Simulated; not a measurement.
# CsF3CH3, a composed functional: a self-consistent calculation at fixed positions

Program: an electronic-structure code (development build), plane waves with its own PAW datasets. The system is an isolated atom, molecule or cluster in a periodic box.

## Input

Lengths are in Å, energies in eV and positions fractional. Keys for the starting density, mixing and convergence are left out.

```yaml
crystal:
  lattice:
    - [15.88486, 0.0, 0.0]
    - [0.0, 15.88486, 0.0]
    - [0.0, 0.0, 15.88486]
  atoms:
    - { symbol: Cs, position: [0.5, 0.5, 0.5] }
    - { symbol: F, position: [0.671754924, 0.5, 0.5] }
    - { symbol: F, position: [0.5, 0.671754924, 0.5] }
    - { symbol: F, position: [0.328245076, 0.5, 0.5] }
    - { symbol: C, position: [0.5, 0.293453313, 0.5] }
    - { symbol: H, position: [0.5, 0.27080911, 0.564774837] }
    - { symbol: H, position: [0.443903346, 0.27080911, 0.467612581] }
    - { symbol: H, position: [0.556096654, 0.27080911, 0.467612581] }
kpoints:
  mp_grid: { grid: [1, 1, 1], shift: [0.0, 0.0, 0.0] }
magnetization:
  spin_polarized: false
scf:
  occupations: { method: gaussian, width: 0.0971 }
  lower_state_search: "off"
hamiltonian:
  pseudopotentials: { kind: paw }
  xc: { exchange: r2scan, correlation: pbe }
basis:
  ecutwfc: 500
```

## Result

- Free energy: -8406.3470 eV per cell, -1050.7934 eV per atom (its zero depends on the PAW datasets)
- Energy extrapolated to zero smearing: -8406.2891 eV per cell
- Valence electrons: 37
- k-points at the start of the run: 1
- Spin: not polarised

Electrons near each atom are the smooth valence density's integral over a sphere (radii in Å: Cs 1.40, F 0.96, C 1.06, H 0.66). The spheres may overlap, only waves up to 11 Å⁻¹ are summed, and the values aren't ionic charges.

| Atom | Electrons |
|---|---|
| Cs 1 | 6.63 |
| F 2 | 6.52 |
| F 3 | 6.50 |
| F 4 | 6.52 |
| C 5 | 4.11 |
| H 6 | 0.86 |
| H 7 | 0.86 |
| H 8 | 0.86 |

Long-wave Fourier components of the smooth valence density, as its integral over the cell times exp(-iG·r), in electrons:

| h k l | d, Å | Re | Im |
|---|---|---|---|
| 0 0 1 | 15.885 | -36.2 | -0.01 |
| 0 1 0 | 15.885 | -27.4 | 0.01 |
| 1 0 0 | 15.885 | -28.5 | 0.00 |
| 0 1 1 | 11.232 | 26.9 | -0.14 |
| 0 1 -1 | 11.232 | 26.9 | -0.14 |
| 1 0 1 | 11.232 | 27.9 | -0.01 |
| 1 0 -1 | 11.232 | 27.9 | 0.01 |
| 1 1 0 | 11.232 | 19.2 | -0.15 |
| 1 -1 0 | 11.232 | 19.2 | 0.15 |
| 1 1 1 | 9.171 | -18.8 | 0.28 |
| 1 1 -1 | 9.171 | -18.8 | 0.28 |
| 1 -1 1 | 9.171 | -18.8 | -0.28 |
| 1 -1 -1 | 9.171 | -18.8 | -0.28 |
| 0 0 2 | 7.942 | 34.1 | 0.05 |

This state isn't known to be the ground state.
